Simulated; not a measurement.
# Sr2Ag4, r2SCAN: a self-consistent calculation at fixed positions

Program: an electronic-structure code (development build), plane waves with its own PAW datasets. The cell is a crystal's, with a point defect. It was generated, and needn't be a real material.

## Input

Lengths are in Å, energies in eV and positions fractional. Keys for the starting density, mixing and convergence are left out.

```yaml
crystal:
  lattice:
    - [-2.39488, 3.786859, 4.129396]
    - [4.737589, -0.008023, -0.022928]
    - [2.382039, 3.734294, -4.087834]
  atoms:
    - { symbol: Sr, position: [0.298753, 0.080162, 0.176655] }
    - { symbol: Ag, position: [0.674049, 0.950245, 0.785093] }
    - { symbol: Ag, position: [0.884152, 0.360255, 0.193592] }
    - { symbol: Sr, position: [0.30617, 0.347817, 0.624455] }
    - { symbol: Ag, position: [0.117427, 0.679526, 0.796043] }
    - { symbol: Ag, position: [0.716147, 0.68794, 0.395082] }
kpoints:
  mp_grid: { grid: [3, 5, 3], shift: [0.5, 0.5, 0.0] }
magnetization:
  spin_polarized: false
scf:
  occupations: { method: fermi_dirac }
  lower_state_search: "off"
hamiltonian:
  pseudopotentials: { kind: paw }
  xc: r2scan
basis:
  ecutwfc: 500
```

## Result

- Free energy: -37524.8050 eV per cell, -6254.1342 eV per atom (its zero depends on the PAW datasets)
- Energy extrapolated to zero smearing: -37524.7674 eV per cell
- Valence electrons: 96
- k-points at the start of the run: 23
- Spin: not polarised

Electrons near each atom are the smooth valence density's integral over a sphere (radii in Å: Sr 1.40, Ag 1.40). The spheres may overlap, only waves up to 11 Å⁻¹ are summed, and the values aren't ionic charges.

| Atom | Electrons |
|---|---|
| Sr 1 | 8.06 |
| Ag 2 | 17.93 |
| Ag 3 | 18.09 |
| Sr 4 | 8.24 |
| Ag 5 | 18.17 |
| Ag 6 | 18.08 |

Long-wave Fourier components of the smooth valence density, as its integral over the cell times exp(-iG·r), in electrons:

| h k l | d, Å | Re | Im |
|---|---|---|---|
| 1 0 0 | 5.571 | 8.74 | 16.8 |
| 0 0 1 | 5.511 | -1.02 | 5.00 |
| 1 -1 -1 | 4.118 | -10.1 | 8.56 |
| 1 0 -1 | 4.097 | -5.13 | -2.10 |
| 0 1 0 | 4.084 | -5.64 | 12.7 |
| 1 -1 0 | 4.014 | -9.36 | 4.41 |
| 0 1 1 | 4.003 | -11.6 | 5.24 |
| 1 0 1 | 3.760 | 21.9 | -10.9 |
| 2 -1 -1 | 2.888 | -18.1 | -2.08 |
| 1 -1 -2 | 2.866 | 24.5 | -13.9 |
| 1 1 0 | 2.860 | -20.2 | 1.61 |
| 0 1 -1 | 2.848 | 20.9 | -17.9 |
| 2 -1 0 | 2.789 | -35.7 | -1.39 |
| 2 0 0 | 2.785 | -21.9 | -9.63 |

This state isn't known to be the ground state.
